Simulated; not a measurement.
# YbP, r2SCAN +U with spin-orbit coupling: a self-consistent calculation at fixed positions

Program: an electronic-structure code (development build), plane waves with its own PAW datasets. The cell is a known structure type with other elements put in, at an estimated volume. It was generated, and needn't be a real material.

## Input

Lengths are in Å, energies in eV and positions fractional. Keys for the starting density, mixing and convergence are left out.

```yaml
crystal:
  lattice:
    - [0.0, 2.76895907, 2.76895907]
    - [2.76895907, 0.0, 2.76895907]
    - [2.76895907, 2.76895907, 0.0]
  atoms:
    - { symbol: Yb, position: [0.0, 0.0, 0.0] }
    - { symbol: P, position: [0.5, 0.5, 0.5] }
kpoints:
  mp_grid: { grid: [6, 6, 6], shift: [0.0, 0.0, 0.0] }
magnetization:
  noncollinear: true
  spin_orbit: true
scf:
  occupations: { method: fermi_dirac, width: 0.0396 }
hamiltonian:
  pseudopotentials: { kind: paw_fr }
  xc: r2scan
  hubbard:
    projectors: all-electron-ortho-atomic
    sites: [{ species: Yb, l: f, u_eff: 4.82 }]
basis:
  ecutwfc: 500
```

## Result

- Free energy: -14542.8020 eV per cell, -7271.4010 eV per atom (its zero depends on the PAW datasets)
- Energy extrapolated to zero smearing: -14542.7972 eV per cell
- Valence electrons: 29
- k-points at the start of the run: 16
- Spin: spinor wavefunctions, with every site's spin moment under 0.01 μB

Electrons near each atom are the smooth valence density's integral over a sphere (radii in Å: Yb 1.40, P 1.39). The spheres may overlap, only waves up to 11 Å⁻¹ are summed, and the values aren't ionic charges.

| Atom | Electrons |
|---|---|
| Yb 1 | 22.14 |
| P 2 | 4.63 |

Eigenvalues of the Hubbard occupation matrices (spin and orbital together):

- Yb 1 4f: 0.88 0.88 0.98 0.98 0.98 0.98 0.99 0.99 1.00 1.00 1.00 1.00 1.00 1.00

Long-wave Fourier components of the smooth valence density, as its integral over the cell times exp(-iG·r), in electrons:

| h k l | d, Å | Re | Im |
|---|---|---|---|
| 0 0 1 | 3.197 | 15.0 | 0.00 |
| 0 1 0 | 3.197 | 15.0 | 0.00 |
| 1 0 0 | 3.197 | 15.0 | 0.00 |
| 1 1 1 | 3.197 | 15.0 | 0.00 |
| 0 1 1 | 2.769 | 17.1 | 0.00 |
| 1 0 1 | 2.769 | 17.1 | 0.00 |
| 1 1 0 | 2.769 | 17.1 | 0.00 |
| 0 1 -1 | 1.958 | 11.8 | 0.00 |
| 1 0 -1 | 1.958 | 11.8 | 0.00 |
| 1 1 2 | 1.958 | 11.8 | 0.00 |
| 1 2 1 | 1.958 | 11.8 | 0.00 |
| 1 -1 0 | 1.958 | 11.8 | 0.00 |
| 2 1 1 | 1.958 | 11.8 | 0.00 |
| 0 1 2 | 1.670 | 9.62 | 0.00 |

A later search on this cell and these settings reached a state 288 meV per atom lower, so the state above isn't the ground state.
